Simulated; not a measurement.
# WCu2S4, PBE: a self-consistent calculation at fixed positions

Program: an electronic-structure code (development build), plane waves with its own PAW datasets. The cell matches entry 7117863 of the Crystallography Open Database, at 0.999 times its volume per atom.

## Input

Lengths are in Å, energies in eV and positions fractional. Keys for the starting density, mixing and convergence are left out.

```yaml
crystal:
  lattice:
    - [0.0, 5.442406, 0.0]
    - [5.442406, 0.0, 0.0]
    - [2.721203, 2.721203, -5.032617]
  atoms:
    - { symbol: W, position: [0.0, 0.0, 0.0] }
    - { symbol: Cu, position: [0.0, 0.5, 0.0] }
    - { symbol: Cu, position: [0.5, 0.0, 0.0] }
    - { symbol: S, position: [0.357, 0.357, 0.7622] }
    - { symbol: S, position: [0.643, 0.1192, 0.2378] }
    - { symbol: S, position: [0.8808, 0.8808, 0.7622] }
    - { symbol: S, position: [0.1192, 0.643, 0.2378] }
kpoints:
  mp_grid: { grid: [4, 4, 4], shift: [0.0, 0.0, 0.0] }
magnetization:
  spin_polarized: false
scf:
  occupations: { method: gaussian, width: 0.0209 }
  lower_state_search: "off"
hamiltonian:
  pseudopotentials: { kind: paw }
  xc: pbe
total_charge: 1
basis:
  ecutwfc: 420
```

## Result

- Free energy: -27253.0176 eV per cell, -3893.2882 eV per atom (its zero depends on the PAW datasets)
- Energy extrapolated to zero smearing: -27253.0170 eV per cell
- Valence electrons: 75
- k-points at the start of the run: 13
- Spin: not polarised

Electrons near each atom are the smooth valence density's integral over a sphere (radii in Å: W 1.40, Cu 1.40, S 1.32). The spheres may overlap, only waves up to 11 Å⁻¹ are summed, and the values aren't ionic charges.

| Atom | Electrons |
|---|---|
| W 1 | 13.07 |
| Cu 2 | 18.86 |
| Cu 3 | 18.86 |
| S 4 | 5.46 |
| S 5 | 5.46 |
| S 6 | 5.46 |
| S 7 | 5.46 |

Long-wave Fourier components of the smooth valence density, as its integral over the cell times exp(-iG·r), in electrons:

| h k l | d, Å | Re | Im |
|---|---|---|---|
| 0 0 1 | 5.033 | 46.1 | 0.00 |
| 0 1 0 | 4.787 | 11.4 | 0.00 |
| 0 1 1 | 4.787 | 11.4 | 0.00 |
| 1 0 0 | 4.787 | 11.4 | 0.00 |
| 1 0 1 | 4.787 | 11.4 | 0.00 |
| 1 1 1 | 3.848 | -22.5 | 0.00 |
| 1 -1 0 | 3.848 | -22.5 | 0.00 |
| 1 1 0 | 3.057 | -21.8 | 10.6 |
| 1 1 2 | 3.057 | -21.8 | -10.6 |
| 1 -1 1 | 3.057 | -21.8 | 10.6 |
| 1 -1 -1 | 3.057 | -21.8 | -10.6 |
| 0 1 2 | 2.856 | 6.42 | 0.00 |
| 0 1 -1 | 2.856 | 6.42 | 0.00 |
| 1 0 2 | 2.856 | 6.42 | 0.00 |

This state isn't known to be the ground state.
